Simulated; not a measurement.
# HoMo6Se8, r2SCAN: a self-consistent calculation at fixed positions

Program: an electronic-structure code (development build), plane waves with its own PAW datasets. The cell is a known structure type with other elements put in, then strained and with its atoms displaced. It was generated, and needn't be a real material.

## Input

Lengths are in Å, energies in eV and positions fractional. Keys for the starting density, mixing and convergence are left out.

```yaml
crystal:
  lattice:
    - [4.94831, 2.784698, 4.355205]
    - [-4.746, 2.857, 4.061279]
    - [0.16377, -5.260783, 3.943373]
  atoms:
    - { symbol: Ho, position: [0.022918, 0.000422, 0.990836] }
    - { symbol: Mo, position: [0.42014, 0.221634, 0.562882] }
    - { symbol: Mo, position: [0.559931, 0.419297, 0.224741] }
    - { symbol: Mo, position: [0.208914, 0.556792, 0.411143] }
    - { symbol: Mo, position: [0.563073, 0.788915, 0.430895] }
    - { symbol: Mo, position: [0.443874, 0.568598, 0.781026] }
    - { symbol: Mo, position: [0.763897, 0.437716, 0.574212] }
    - { symbol: Se, position: [0.105916, 0.378307, 0.765041] }
    - { symbol: Se, position: [0.742902, 0.116807, 0.380071] }
    - { symbol: Se, position: [0.357147, 0.750215, 0.124301] }
    - { symbol: Se, position: [0.863509, 0.642125, 0.237172] }
    - { symbol: Se, position: [0.252207, 0.878937, 0.620497] }
    - { symbol: Se, position: [0.633077, 0.219874, 0.879844] }
    - { symbol: Se, position: [0.233146, 0.226792, 0.245685] }
    - { symbol: Se, position: [0.762411, 0.75449, 0.748576] }
kpoints:
  mp_grid: { grid: [3, 3, 3], shift: [0.0, 0.5, 0.5] }
magnetization:
  spin_polarized: false
scf:
  occupations: { method: fermi_dirac, width: 0.0199 }
  lower_state_search: "off"
hamiltonian:
  pseudopotentials: { kind: paw }
  xc: r2scan
basis:
  ecutwfc: 500
```

## Result

- Free energy: -84968.5758 eV per cell, -5664.5717 eV per atom (its zero depends on the PAW datasets)
- Energy extrapolated to zero smearing: -84968.5479 eV per cell
- Valence electrons: 233
- k-points at the start of the run: 14
- Spin: not polarised

Electrons near each atom are the smooth valence density's integral over a sphere (radii in Å: Ho 1.40, Mo 1.40, Se 1.40). The spheres may overlap, only waves up to 11 Å⁻¹ are summed, and the values aren't ionic charges.

| Atom | Electrons |
|---|---|
| Ho 1 | 18.80 |
| Mo 2 | 12.67 |
| Mo 3 | 12.58 |
| Mo 4 | 12.60 |
| Mo 5 | 12.69 |
| Mo 6 | 12.55 |
| Mo 7 | 12.69 |
| Se 8 | 15.09 |
| Se 9 | 15.24 |
| Se 10 | 15.27 |
| Se 11 | 15.15 |
| Se 12 | 15.23 |
| Se 13 | 15.14 |
| Se 14 | 15.21 |
| Se 15 | 15.19 |

Long-wave Fourier components of the smooth valence density, as its integral over the cell times exp(-iG·r), in electrons:

| h k l | d, Å | Re | Im |
|---|---|---|---|
| 1 0 0 | 7.131 | -18.6 | -1.76 |
| 0 1 0 | 6.862 | -13.9 | 0.50 |
| 0 0 1 | 6.560 | -18.0 | -0.64 |
| 1 1 0 | 5.056 | 12.7 | -1.74 |
| 1 0 1 | 5.008 | 14.9 | -1.12 |
| 1 -1 0 | 4.840 | 12.0 | -3.24 |
| 0 1 1 | 4.745 | 14.5 | -0.04 |
| 0 1 -1 | 4.738 | 11.3 | 0.10 |
| 1 0 -1 | 4.666 | 20.7 | -4.80 |
| 1 1 1 | 4.108 | 27.7 | -0.75 |
| 1 -1 1 | 3.985 | 19.8 | -1.69 |
| 1 1 -1 | 3.909 | 21.0 | -1.11 |
| 1 -1 -1 | 3.810 | 20.6 | 1.01 |
| 2 0 0 | 3.566 | -28.1 | -7.80 |

This state isn't known to be the ground state.
